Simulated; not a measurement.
# ZnY, r2SCAN: a self-consistent calculation at fixed positions

Program: an electronic-structure code (development build), plane waves with its own PAW datasets. The cell is a known structure type with other elements put in, then strained and with its atoms displaced. It was generated, and needn't be a real material.

## Input

Lengths are in Å, energies in eV and positions fractional. Keys for the starting density, mixing and convergence are left out.

```yaml
crystal:
  lattice:
    - [3.713986, -0.002737, -0.001019]
    - [-0.002737, 3.715467, -0.004571]
    - [-0.001019, -0.004571, 3.702088]
  atoms:
    - { symbol: Zn, position: [0.998479, 0.987837, 0.978778] }
    - { symbol: "Y", position: [0.494517, 0.521203, 0.513852] }
kpoints:
  mp_grid: { grid: [5, 5, 5], shift: [0.0, 0.5, 0.0] }
magnetization:
  spin_polarized: false
scf:
  occupations: { method: gaussian, width: 0.0235 }
  lower_state_search: "off"
hamiltonian:
  pseudopotentials: { kind: paw }
  xc: r2scan
basis:
  ecutwfc: 500
```

## Result

- Free energy: -7186.0248 eV per cell, -3593.0124 eV per atom (its zero depends on the PAW datasets)
- Energy extrapolated to zero smearing: -7186.0245 eV per cell
- Valence electrons: 23
- k-points at the start of the run: 63
- Spin: not polarised

Electrons near each atom are the smooth valence density's integral over a sphere (radii in Å: Zn 1.40, Y 1.40). The spheres may overlap, only waves up to 11 Å⁻¹ are summed, and the values aren't ionic charges.

| Atom | Electrons |
|---|---|
| Zn 1 | 11.21 |
| Y 2 | 8.73 |

Long-wave Fourier components of the smooth valence density, as its integral over the cell times exp(-iG·r), in electrons:

| h k l | d, Å | Re | Im |
|---|---|---|---|
| 0 1 0 | 3.716 | 3.04 | 1.59 |
| 1 0 0 | 3.714 | 3.04 | -0.13 |
| 0 0 1 | 3.702 | 2.98 | 1.83 |
| 1 -1 0 | 2.629 | 12.1 | 0.20 |
| 0 1 -1 | 2.626 | 12.1 | -0.65 |
| 1 1 0 | 2.625 | 12.1 | 0.24 |
| 1 0 -1 | 2.623 | 12.1 | -0.44 |
| 1 0 1 | 2.621 | 12.1 | 0.88 |
| 0 1 1 | 2.619 | 11.8 | 0.68 |
| 1 -1 1 | 2.145 | 3.34 | 0.17 |
| 1 1 -1 | 2.143 | 3.33 | -0.28 |
| 1 -1 -1 | 2.142 | 3.31 | -2.17 |
| 1 1 1 | 2.139 | 3.23 | 2.07 |
| 0 2 0 | 1.858 | 8.29 | 0.27 |

This state isn't known to be the ground state.
